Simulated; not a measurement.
# Ga8Ta2B2, r2SCAN: a self-consistent calculation at fixed positions

Program: an electronic-structure code (development build), plane waves with its own PAW datasets. The cell is a known structure type with other elements put in, then strained and with its atoms displaced. It was generated, and needn't be a real material.

## Input

Lengths are in Å, energies in eV and positions fractional. Keys for the starting density, mixing and convergence are left out.

```yaml
crystal:
  lattice:
    - [-3.703649, 3.80008, 3.344857]
    - [3.708049, -3.73952, 3.281255]
    - [3.717633, 3.753505, -3.276272]
  atoms:
    - { symbol: Ga, position: [0.502202, 0.325931, 0.166616] }
    - { symbol: Ga, position: [0.076853, 0.393615, 0.333177] }
    - { symbol: Ga, position: [0.151067, 0.335298, 0.826865] }
    - { symbol: Ga, position: [0.087588, 0.744991, 0.68472] }
    - { symbol: Ga, position: [0.263276, 0.924341, 0.331827] }
    - { symbol: Ga, position: [0.677365, 0.509231, 0.819589] }
    - { symbol: Ga, position: [0.591335, 0.902039, 0.66961] }
    - { symbol: Ga, position: [0.670529, 0.853501, 0.170237] }
    - { symbol: Ta, position: [0.010057, 0.007949, 0.017625] }
    - { symbol: Ta, position: [0.7512, 0.244805, 0.505785] }
    - { symbol: B, position: [0.496778, 0.502273, 0.002612] }
    - { symbol: B, position: [0.25615, 0.74605, 0.500083] }
kpoints:
  mp_grid: { grid: [4, 4, 4], shift: [0.0, 0.5, 0.5] }
magnetization:
  spin_polarized: false
scf:
  occupations: { method: fermi_dirac }
  lower_state_search: "off"
hamiltonian:
  pseudopotentials: { kind: paw }
  xc: r2scan
basis:
  ecutwfc: 500
```

## Result

- Free energy: -50509.1050 eV per cell, -4209.0921 eV per atom (its zero depends on the PAW datasets)
- Energy extrapolated to zero smearing: -50509.0005 eV per cell
- Valence electrons: 136
- k-points at the start of the run: 32
- Spin: not polarised

Electrons near each atom are the smooth valence density's integral over a sphere (radii in Å: Ga 1.40, Ta 1.40, B 1.15). The spheres may overlap, only waves up to 11 Å⁻¹ are summed, and the values aren't ionic charges.

| Atom | Electrons |
|---|---|
| Ga 1 | 12.72 |
| Ga 2 | 12.83 |
| Ga 3 | 12.69 |
| Ga 4 | 12.69 |
| Ga 5 | 12.77 |
| Ga 6 | 12.68 |
| Ga 7 | 12.72 |
| Ga 8 | 12.80 |
| Ta 9 | 11.80 |
| Ta 10 | 11.84 |
| B 11 | 4.21 |
| B 12 | 4.32 |

Long-wave Fourier components of the smooth valence density, as its integral over the cell times exp(-iG·r), in electrons:

| h k l | d, Å | Re | Im |
|---|---|---|---|
| 0 0 1 | 5.305 | -0.13 | 0.35 |
| 1 -1 0 | 5.285 | -1.24 | 3.01 |
| 1 0 0 | 5.026 | 1.84 | 1.82 |
| 0 1 0 | 4.947 | 2.61 | -2.31 |
| 1 0 -1 | 4.941 | 3.49 | -3.38 |
| 0 1 -1 | 4.936 | 5.79 | 6.74 |
| 1 -1 1 | 3.776 | 37.9 | -2.46 |
| 1 -1 -1 | 3.713 | 37.3 | -0.73 |
| 1 1 -1 | 3.313 | -0.30 | 2.25 |
| 1 0 1 | 3.025 | -9.49 | 10.7 |
| 2 -1 0 | 3.016 | -10.8 | 13.0 |
| 0 1 1 | 2.991 | -12.7 | -13.5 |
| 0 1 -2 | 2.984 | -8.69 | 9.16 |
| 2 -1 -1 | 2.982 | -9.60 | -9.04 |

This state isn't known to be the ground state.
